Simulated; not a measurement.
# Ir2F8Ca2, PBE: a self-consistent calculation at fixed positions

Program: an electronic-structure code (development build), plane waves with its own PAW datasets. The cell is disordered. It was generated, and needn't be a real material.

## Input

Lengths are in Å, energies in eV and positions fractional. Keys for the starting density, mixing and convergence are left out.

```yaml
crystal:
  lattice:
    - [5.462159, 0.073755, 0.232435]
    - [0.409348, 5.337722, -0.272296]
    - [0.740654, -0.206189, 5.506072]
  atoms:
    - { symbol: Ir, position: [0.589068, 0.269591, 0.348178] }
    - { symbol: Ir, position: [0.005534, 0.88813, 0.201488] }
    - { symbol: F, position: [0.264928, 0.505252, 0.038442] }
    - { symbol: F, position: [0.519053, 0.889448, 0.500532] }
    - { symbol: F, position: [0.833048, 0.492007, 0.075363] }
    - { symbol: F, position: [0.201801, 0.195935, 0.007285] }
    - { symbol: F, position: [0.042747, 0.395449, 0.256673] }
    - { symbol: F, position: [0.422059, 0.239067, 0.754698] }
    - { symbol: F, position: [0.819558, 0.210524, 0.905954] }
    - { symbol: F, position: [0.752787, 0.640433, 0.432767] }
    - { symbol: Ca, position: [0.132207, 0.622432, 0.643779] }
    - { symbol: Ca, position: [0.557483, 0.842386, 0.942775] }
kpoints:
  mp_grid: { grid: [4, 4, 4], shift: [0.0, 0.0, 0.0] }
magnetization:
  spin_polarized: false
scf:
  occupations: { method: tetrahedron }
  lower_state_search: "off"
hamiltonian:
  pseudopotentials: { kind: paw }
  xc: pbe
basis:
  ecutwfc: 420
```

## Result

- Free energy: -33951.1360 eV per cell, -2829.2613 eV per atom (its zero depends on the PAW datasets)
- Valence electrons: 110
- k-points at the start of the run: 36
- Spin: not polarised

Electrons near each atom are the smooth valence density's integral over a sphere (radii in Å: Ir 1.40, F 0.96, Ca 1.40). The spheres may overlap, only waves up to 11 Å⁻¹ are summed, and the values aren't ionic charges.

| Atom | Electrons |
|---|---|
| Ir 1 | 15.43 |
| Ir 2 | 15.52 |
| F 3 | 6.71 |
| F 4 | 6.67 |
| F 5 | 6.70 |
| F 6 | 6.67 |
| F 7 | 6.71 |
| F 8 | 6.64 |
| F 9 | 6.64 |
| F 10 | 6.69 |
| Ca 11 | 8.33 |
| Ca 12 | 8.40 |

Long-wave Fourier components of the smooth valence density, as its integral over the cell times exp(-iG·r), in electrons:

| h k l | d, Å | Re | Im |
|---|---|---|---|
| 0 0 1 | 5.450 | 10.1 | -19.9 |
| 1 0 0 | 5.355 | 1.57 | 5.33 |
| 0 1 0 | 5.316 | -5.13 | -6.74 |
| 1 0 1 | 4.225 | 22.2 | -20.5 |
| 0 1 -1 | 3.998 | 1.96 | -8.33 |
| 1 1 0 | 3.983 | -7.25 | 11.7 |
| 0 1 1 | 3.638 | 0.53 | -5.26 |
| 1 -1 0 | 3.592 | -6.42 | -7.19 |
| 1 0 -1 | 3.512 | 3.29 | 5.55 |
| 1 1 1 | 3.321 | 2.42 | -13.3 |
| 1 -1 1 | 3.294 | -4.46 | 5.05 |
| 1 1 -1 | 3.120 | 0.94 | 0.18 |
| 1 -1 -1 | 2.772 | 16.0 | 15.7 |
| 0 0 2 | 2.725 | 5.51 | 4.27 |

This state isn't known to be the ground state.
